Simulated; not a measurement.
# F8Li4Cs4, r2SCAN: a self-consistent calculation at fixed positions

Program: an electronic-structure code (development build), plane waves with its own PAW datasets. The cell is a slab in vacuum. It was generated, and needn't be a real material.

## Input

Lengths are in Å, energies in eV and positions fractional. Keys for the starting density, mixing and convergence are left out.

```yaml
crystal:
  lattice:
    - [6.65081, 0.0, 0.0]
    - [2.792248, 9.827783, 0.0]
    - [0.0, 0.0, 17.046717]
  atoms:
    - { symbol: F, position: [0.793486, 0.865328, 0.108805] }
    - { symbol: F, position: [0.510748, 0.432387, 0.149802] }
    - { symbol: Li, position: [0.708515, 0.727464, 0.085449] }
    - { symbol: Li, position: [0.711889, 0.060099, 0.149706] }
    - { symbol: Li, position: [0.612043, 0.573337, 0.174799] }
    - { symbol: Li, position: [0.516547, 0.26493, 0.106776] }
    - { symbol: Cs, position: [0.233577, 0.013435, 0.048049] }
    - { symbol: Cs, position: [0.218605, 0.606916, 0.015706] }
    - { symbol: Cs, position: [0.051484, 0.306397, 0.207422] }
    - { symbol: Cs, position: [0.070259, 0.712337, 0.223323] }
    - { symbol: F, position: [0.963775, 0.018604, 0.221189] }
    - { symbol: F, position: [0.316072, 0.27695, 0.027038] }
    - { symbol: F, position: [0.44799, 0.731421, 0.146884] }
    - { symbol: F, position: [0.450032, 0.167039, 0.169889] }
    - { symbol: F, position: [0.820056, 0.567493, 0.128279] }
    - { symbol: F, position: [0.811906, 0.181498, 0.077049] }
kpoints:
  mp_grid: { grid: [3, 2, 1], shift: [0.5, 0.5, 0.0] }
magnetization:
  spin_polarized: false
scf:
  occupations: { method: fermi_dirac }
  lower_state_search: "off"
hamiltonian:
  pseudopotentials: { kind: paw }
  xc: r2scan
basis:
  ecutwfc: 500
```

## Result

- Free energy: -30061.9696 eV per cell, -1878.8731 eV per atom (its zero depends on the PAW datasets)
- Energy extrapolated to zero smearing: -30061.9696 eV per cell
- Valence electrons: 104
- k-points at the start of the run: 3
- Spin: not polarised

Electrons near each atom are the smooth valence density's integral over a sphere (radii in Å: F 0.96, Li 1.40, Cs 1.40). The spheres may overlap, only waves up to 11 Å⁻¹ are summed, and the values aren't ionic charges.

| Atom | Electrons |
|---|---|
| F 1 | 6.73 |
| F 2 | 6.73 |
| Li 3 | 4.26 |
| Li 4 | 3.50 |
| Li 5 | 5.34 |
| Li 6 | 4.91 |
| Cs 7 | 6.67 |
| Cs 8 | 6.66 |
| Cs 9 | 6.68 |
| Cs 10 | 6.68 |
| F 11 | 6.68 |
| F 12 | 6.69 |
| F 13 | 6.74 |
| F 14 | 6.78 |
| F 15 | 6.79 |
| F 16 | 6.71 |

Long-wave Fourier components of the smooth valence density, as its integral over the cell times exp(-iG·r), in electrons:

| h k l | d, Å | Re | Im |
|---|---|---|---|
| 0 0 1 | 17.047 | 64.8 | -66.9 |
| 0 1 0 | 9.828 | 0.21 | -3.95 |
| 0 0 2 | 8.523 | -3.22 | -65.9 |
| 0 1 1 | 8.514 | -1.60 | -4.55 |
| 0 1 -1 | 8.514 | 0.54 | -3.08 |
| 0 1 2 | 6.439 | -1.89 | -2.71 |
| 0 1 -2 | 6.439 | 1.43 | -3.61 |
| 1 0 0 | 6.398 | 0.37 | -1.09 |
| 1 1 0 | 6.191 | 3.36 | 9.33 |
| 1 0 1 | 5.990 | 0.22 | -4.60 |
| 1 0 -1 | 5.990 | -12.0 | 0.18 |
| 1 1 1 | 5.819 | 3.59 | 2.11 |
| 1 1 -1 | 5.819 | -4.40 | 10.2 |
| 0 0 3 | 5.682 | -28.1 | -20.8 |

This state isn't known to be the ground state.
